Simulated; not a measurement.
# Ag2Pb2, PBE: a self-consistent calculation at fixed positions

Program: an electronic-structure code (development build), plane waves with its own PAW datasets. The cell is a known structure type with other elements put in, then strained and with its atoms displaced. It was generated, and needn't be a real material.

## Input

Lengths are in Å, energies in eV and positions fractional. Keys for the starting density, mixing and convergence are left out.

```yaml
crystal:
  lattice:
    - [5.7e-05, 4.340623, -0.000311]
    - [4.341164, 5.7e-05, 2.0e-05]
    - [2.170585, 2.170727, -5.389881]
  atoms:
    - { symbol: Ag, position: [0.958766, 0.994957, 0.063051] }
    - { symbol: Ag, position: [0.758751, 0.235709, 0.486084] }
    - { symbol: Pb, position: [0.481151, 0.506933, 0.975412] }
    - { symbol: Pb, position: [0.239451, 0.757228, 0.478691] }
kpoints:
  mp_grid: { grid: [5, 5, 4], shift: [0.5, 0.5, 0.5] }
magnetization:
  spin_polarized: false
scf:
  occupations: { method: fermi_dirac }
  lower_state_search: "off"
hamiltonian:
  pseudopotentials: { kind: paw }
  xc: pbe
basis:
  ecutwfc: 420
```

## Result

- Free energy: -38993.3613 eV per cell, -9748.3403 eV per atom (its zero depends on the PAW datasets)
- Energy extrapolated to zero smearing: -38993.3318 eV per cell
- Valence electrons: 66
- k-points at the start of the run: 50
- Spin: not polarised

Electrons near each atom are the smooth valence density's integral over a sphere (radii in Å: Ag 1.40, Pb 1.40). The spheres may overlap, only waves up to 11 Å⁻¹ are summed, and the values aren't ionic charges.

| Atom | Electrons |
|---|---|
| Ag 1 | 17.97 |
| Ag 2 | 17.95 |
| Pb 3 | 11.96 |
| Pb 4 | 11.99 |

Long-wave Fourier components of the smooth valence density, as its integral over the cell times exp(-iG·r), in electrons:

| h k l | d, Å | Re | Im |
|---|---|---|---|
| 0 0 1 | 5.390 | -1.26 | -7.61 |
| 0 1 0 | 4.027 | 7.17 | -4.46 |
| 0 1 1 | 4.027 | 2.66 | -1.20 |
| 1 0 1 | 4.027 | 4.19 | -10.2 |
| 1 0 0 | 4.026 | 6.43 | 8.08 |
| 1 1 1 | 3.070 | -0.09 | -2.38 |
| 1 -1 0 | 3.069 | -0.25 | 5.15 |
| 1 0 2 | 2.768 | 4.80 | -3.56 |
| 0 1 -1 | 2.768 | 2.85 | 11.4 |
| 0 1 2 | 2.768 | 3.59 | -14.8 |
| 1 0 -1 | 2.768 | 1.33 | 2.55 |
| 0 0 2 | 2.695 | 32.2 | -2.49 |
| 1 1 2 | 2.667 | 33.6 | 1.14 |
| 1 -1 1 | 2.667 | 35.3 | 1.00 |

This state isn't known to be the ground state.
